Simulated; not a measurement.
# Ba3In2Cl2O5, a composed functional: a self-consistent calculation at fixed positions

Program: an electronic-structure code (development build), plane waves with its own PAW datasets. The cell is strained, with displaced atoms. It was generated, and needn't be a real material.

## Input

Lengths are in Å, energies in eV and positions fractional. Keys for the starting density, mixing and convergence are left out.

```yaml
crystal:
  lattice:
    - [-0.011061, 4.352874, 0.062993]
    - [4.206482, -0.011061, -0.037935]
    - [2.209337, 1.985545, -12.46123]
  atoms:
    - { symbol: Ba, position: [0.556514, 0.527399, 0.003154] }
    - { symbol: Ba, position: [0.384671, 0.328492, 0.304144] }
    - { symbol: Ba, position: [0.70954, 0.628555, 0.669702] }
    - { symbol: In, position: [0.076676, 0.096329, 0.842153] }
    - { symbol: In, position: [0.971276, 0.941081, 0.151422] }
    - { symbol: Cl, position: [0.237367, 0.246504, 0.561598] }
    - { symbol: Cl, position: [0.810899, 0.773292, 0.412932] }
    - { symbol: O, position: [0.544215, 0.070792, 0.823858] }
    - { symbol: O, position: [0.115677, 0.633797, 0.79362] }
    - { symbol: O, position: [0.402727, 0.871627, 0.182098] }
    - { symbol: O, position: [0.956882, 0.417085, 0.174933] }
    - { symbol: O, position: [0.96144, 0.97516, 0.008418] }
kpoints:
  mp_grid: { grid: [4, 4, 2], shift: [0.0, 0.0, 0.0] }
magnetization:
  spin_polarized: false
scf:
  occupations: { method: fermi_dirac }
  lower_state_search: "off"
hamiltonian:
  pseudopotentials: { kind: paw }
  xc: { exchange: r2scan, correlation: pbe }
basis:
  ecutwfc: 500
```

## Result

- Free energy: -34140.7523 eV per cell, -2845.0627 eV per atom (its zero depends on the PAW datasets)
- Energy extrapolated to zero smearing: -34140.7523 eV per cell
- Valence electrons: 100
- k-points at the start of the run: 20
- Spin: not polarised

Electrons near each atom are the smooth valence density's integral over a sphere (radii in Å: Ba 1.40, In 1.40, Cl 1.28, O 0.95). The spheres may overlap, only waves up to 11 Å⁻¹ are summed, and the values aren't ionic charges.

| Atom | Electrons |
|---|---|
| Ba 1 | 7.35 |
| Ba 2 | 7.41 |
| Ba 3 | 7.37 |
| In 4 | 11.60 |
| In 5 | 12.14 |
| Cl 6 | 6.27 |
| Cl 7 | 6.27 |
| O 8 | 5.68 |
| O 9 | 5.67 |
| O 10 | 5.75 |
| O 11 | 5.73 |
| O 12 | 5.87 |

Long-wave Fourier components of the smooth valence density, as its integral over the cell times exp(-iG·r), in electrons:

| h k l | d, Å | Re | Im |
|---|---|---|---|
| 0 0 1 | 12.468 | 19.0 | -1.49 |
| 0 0 2 | 6.234 | -13.1 | -3.06 |
| 1 0 0 | 4.308 | 14.0 | -1.87 |
| 1 0 1 | 4.266 | 11.3 | -0.03 |
| 0 1 1 | 4.160 | 14.9 | 0.95 |
| 0 0 3 | 4.156 | -18.8 | -2.38 |
| 0 1 0 | 4.135 | 11.1 | 1.82 |
| 1 0 -1 | 3.902 | 7.07 | 0.57 |
| 1 0 2 | 3.810 | 2.54 | 1.76 |
| 0 1 2 | 3.780 | 5.79 | 3.30 |
| 0 1 -1 | 3.726 | 8.16 | 1.57 |
| 1 0 -2 | 3.327 | -4.44 | 9.45 |
| 0 1 3 | 3.244 | -5.25 | 2.20 |
| 1 0 3 | 3.232 | -7.03 | 4.28 |

This state isn't known to be the ground state.
